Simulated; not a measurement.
# Ta4As4Se4Ge, r2SCAN: a self-consistent calculation at fixed positions

Program: an electronic-structure code (development build), plane waves with its own PAW datasets. The cell is a known structure type with other elements put in, at an estimated volume. It was generated, and needn't be a real material.

## Input

Lengths are in Å, energies in eV and positions fractional. Keys for the starting density, mixing and convergence are left out.

```yaml
crystal:
  lattice:
    - [0.0, 5.189693, 5.189693]
    - [5.189693, 0.0, 5.189693]
    - [5.189693, 5.189693, 0.0]
  atoms:
    - { symbol: Ta, position: [0.5985, 0.5985, 0.5985] }
    - { symbol: Ta, position: [0.2045, 0.5985, 0.5985] }
    - { symbol: Ta, position: [0.5985, 0.5985, 0.2045] }
    - { symbol: Ta, position: [0.5985, 0.2045, 0.5985] }
    - { symbol: As, position: [0.86367, 0.86367, 0.86367] }
    - { symbol: As, position: [0.40899, 0.86367, 0.86367] }
    - { symbol: As, position: [0.86367, 0.86367, 0.40899] }
    - { symbol: As, position: [0.86367, 0.40899, 0.86367] }
    - { symbol: Se, position: [0.36673, 0.36673, 0.36673] }
    - { symbol: Se, position: [0.89981, 0.36673, 0.36673] }
    - { symbol: Se, position: [0.36673, 0.36673, 0.89981] }
    - { symbol: Se, position: [0.36673, 0.89981, 0.36673] }
    - { symbol: Ge, position: [0.0, 0.0, 0.0] }
kpoints:
  mp_grid: { grid: [3, 3, 3], shift: [0.0, 0.0, 0.0] }
magnetization:
  spin_polarized: false
scf:
  occupations: { method: gaussian, width: 0.0107 }
  lower_state_search: "off"
hamiltonian:
  pseudopotentials: { kind: paw }
  xc: r2scan
basis:
  ecutwfc: 500
```

## Result

- Free energy: -85455.8872 eV per cell, -6573.5298 eV per atom (its zero depends on the PAW datasets)
- Energy extrapolated to zero smearing: -85455.8859 eV per cell
- Valence electrons: 190
- k-points at the start of the run: 4
- Spin: not polarised

Electrons near each atom are the smooth valence density's integral over a sphere (radii in Å: Ta 1.40, As 1.40, Se 1.40, Ge 1.40). The spheres may overlap, only waves up to 11 Å⁻¹ are summed, and the values aren't ionic charges.

| Atom | Electrons |
|---|---|
| Ta 1 | 11.41 |
| Ta 2 | 11.41 |
| Ta 3 | 11.41 |
| Ta 4 | 11.41 |
| As 5 | 14.13 |
| As 6 | 14.13 |
| As 7 | 14.13 |
| As 8 | 14.13 |
| Se 9 | 15.36 |
| Se 10 | 15.36 |
| Se 11 | 15.36 |
| Se 12 | 15.36 |
| Ge 13 | 13.02 |

Long-wave Fourier components of the smooth valence density, as its integral over the cell times exp(-iG·r), in electrons:

| h k l | d, Å | Re | Im |
|---|---|---|---|
| 0 1 0 | 5.992 | -12.9 | 7.93 |
| 1 0 0 | 5.992 | -12.9 | 7.93 |
| 1 1 1 | 5.992 | -12.9 | -7.93 |
| 0 0 1 | 5.992 | -12.9 | 7.93 |
| 0 1 1 | 5.190 | 12.2 | 0.00 |
| 1 0 1 | 5.190 | 12.2 | 0.00 |
| 1 1 0 | 5.190 | 12.2 | 0.00 |
| 1 2 1 | 3.670 | 15.4 | 0.00 |
| 2 1 1 | 3.670 | 15.4 | 0.00 |
| 0 1 -1 | 3.670 | 15.4 | 0.00 |
| 1 0 -1 | 3.670 | 15.4 | 0.00 |
| 1 1 2 | 3.670 | 15.4 | 0.00 |
| 1 -1 0 | 3.670 | 15.4 | 0.00 |
| 0 1 2 | 3.130 | 16.1 | 7.13 |

This state isn't known to be the ground state.
